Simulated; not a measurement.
# Pb4O6C2, r2SCAN: a self-consistent calculation at fixed positions

Program: an electronic-structure code (development build), plane waves with its own PAW datasets. The cell is a known structure type with other elements put in, then strained and with its atoms displaced. It was generated, and needn't be a real material.

## Input

Lengths are in Å, energies in eV and positions fractional. Keys for the starting density, mixing and convergence are left out.

```yaml
crystal:
  lattice:
    - [0.00707, 5.21916, -0.021736]
    - [6.149165, -2.60133, 0.053843]
    - [-2.279126, 2.632319, -6.256816]
  atoms:
    - { symbol: Pb, position: [0.058889, 0.823209, 0.672931] }
    - { symbol: Pb, position: [0.923333, 0.190407, 0.309542] }
    - { symbol: Pb, position: [0.381653, 0.489921, 0.742741] }
    - { symbol: Pb, position: [0.645198, 0.549196, 0.278907] }
    - { symbol: O, position: [0.388444, 0.212886, 0.00519] }
    - { symbol: O, position: [0.181746, 0.80501, 0.000961] }
    - { symbol: O, position: [0.576323, 0.790677, 0.986029] }
    - { symbol: O, position: [0.823955, 0.238317, 0.029867] }
    - { symbol: O, position: [0.662728, 0.020776, 0.691102] }
    - { symbol: O, position: [0.34479, 0.966887, 0.314843] }
    - { symbol: C, position: [0.624821, 0.145328, 0.90898] }
    - { symbol: C, position: [0.384713, 0.86593, 0.11283] }
kpoints:
  mp_grid: { grid: [4, 3, 3], shift: [0.5, 0.5, 0.0] }
magnetization:
  spin_polarized: false
scf:
  occupations: { method: fermi_dirac }
  lower_state_search: "off"
hamiltonian:
  pseudopotentials: { kind: paw }
  xc: r2scan
total_charge: -1
basis:
  ecutwfc: 500
```

## Result

- Free energy: -51582.7856 eV per cell, -4298.5655 eV per atom (its zero depends on the PAW datasets)
- Energy extrapolated to zero smearing: -51582.7545 eV per cell
- Valence electrons: 101
- k-points at the start of the run: 18
- Spin: not polarised

Electrons near each atom are the smooth valence density's integral over a sphere (radii in Å: Pb 1.40, O 0.95, C 1.06). The spheres may overlap, only waves up to 11 Å⁻¹ are summed, and the values aren't ionic charges.

| Atom | Electrons |
|---|---|
| Pb 1 | 11.87 |
| Pb 2 | 11.87 |
| Pb 3 | 12.09 |
| Pb 4 | 12.04 |
| O 5 | 5.93 |
| O 6 | 5.87 |
| O 7 | 6.22 |
| O 8 | 5.88 |
| O 9 | 5.79 |
| O 10 | 5.96 |
| C 11 | 5.23 |
| C 12 | 6.22 |

Long-wave Fourier components of the smooth valence density, as its integral over the cell times exp(-iG·r), in electrons:

| h k l | d, Å | Re | Im |
|---|---|---|---|
| 0 0 1 | 6.230 | 10.9 | -1.39 |
| 0 1 0 | 5.764 | 6.87 | 2.35 |
| 0 1 -1 | 5.243 | 13.9 | -1.89 |
| 1 -1 1 | 4.676 | -9.14 | 4.13 |
| 1 0 0 | 4.668 | -9.33 | 1.35 |
| 1 0 1 | 4.260 | 0.87 | -3.56 |
| 1 -1 0 | 4.226 | -1.41 | 0.37 |
| 0 1 1 | 3.643 | -6.57 | -1.94 |
| 1 -1 2 | 3.390 | -18.6 | -1.62 |
| 1 0 -1 | 3.367 | -19.2 | -0.35 |
| 0 1 -2 | 3.258 | -0.43 | 1.94 |
| 1 1 0 | 3.228 | 18.8 | -3.72 |
| 1 -2 1 | 3.218 | 19.5 | 3.71 |
| 0 0 2 | 3.115 | -12.4 | -0.21 |

This state isn't known to be the ground state.
